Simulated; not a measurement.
# HfGaHSi, r2SCAN: a self-consistent calculation at fixed positions

Program: an electronic-structure code (development build), plane waves with its own PAW datasets. The cell is a known structure type with other elements put in, then strained and with its atoms displaced. It was generated, and needn't be a real material.

## Input

Lengths are in Å, energies in eV and positions fractional. Keys for the starting density, mixing and convergence are left out.

```yaml
crystal:
  lattice:
    - [1.942432, 3.370122, 0.014316]
    - [-1.933717, 3.365091, -0.016478]
    - [0.036782, -0.001491, 4.678769]
  atoms:
    - { symbol: Hf, position: [0.015299, 0.9594, 0.988983] }
    - { symbol: Ga, position: [0.69424, 0.634831, 0.525924] }
    - { symbol: H, position: [0.643274, 0.707331, 0.891008] }
    - { symbol: Si, position: [0.328982, 0.330042, 0.464352] }
kpoints:
  mp_grid: { grid: [5, 5, 4], shift: [0.5, 0.0, 0.5] }
magnetization:
  spin_polarized: false
scf:
  occupations: { method: gaussian, width: 0.1073 }
  lower_state_search: "off"
hamiltonian:
  pseudopotentials: { kind: paw }
  xc: r2scan
basis:
  ecutwfc: 500
```

## Result

- Free energy: -20176.8674 eV per cell, -5044.2168 eV per atom (its zero depends on the PAW datasets)
- Energy extrapolated to zero smearing: -20176.8597 eV per cell
- Valence electrons: 44
- k-points at the start of the run: 50
- Spin: not polarised

Electrons near each atom are the smooth valence density's integral over a sphere (radii in Å: Hf 1.40, Ga 1.40, H 0.66, Si 1.40). The spheres may overlap, only waves up to 11 Å⁻¹ are summed, and the values aren't ionic charges.

| Atom | Electrons |
|---|---|
| Hf 1 | 23.69 |
| Ga 2 | 12.72 |
| H 3 | 0.70 |
| Si 4 | 3.67 |

Long-wave Fourier components of the smooth valence density, as its integral over the cell times exp(-iG·r), in electrons:

| h k l | d, Å | Re | Im |
|---|---|---|---|
| 0 0 1 | 4.678 | 8.91 | 3.24 |
| 1 1 0 | 3.368 | 12.5 | -4.87 |
| 1 0 0 | 3.363 | 14.0 | 6.54 |
| 0 1 0 | 3.356 | 10.6 | 11.4 |
| 1 0 1 | 2.748 | 17.4 | -8.03 |
| 0 1 -1 | 2.745 | 23.5 | -1.30 |
| 1 1 -1 | 2.734 | 18.6 | 8.71 |
| 1 1 1 | 2.732 | 21.6 | 9.34 |
| 1 0 -1 | 2.714 | 20.6 | -8.96 |
| 0 1 1 | 2.709 | 19.5 | -1.01 |
| 0 0 2 | 2.339 | 22.0 | 0.13 |
| 2 1 0 | 1.945 | 18.8 | -0.23 |
| 1 2 0 | 1.940 | 17.7 | 6.07 |
| 1 -1 0 | 1.938 | 17.6 | -6.31 |

This state isn't known to be the ground state.
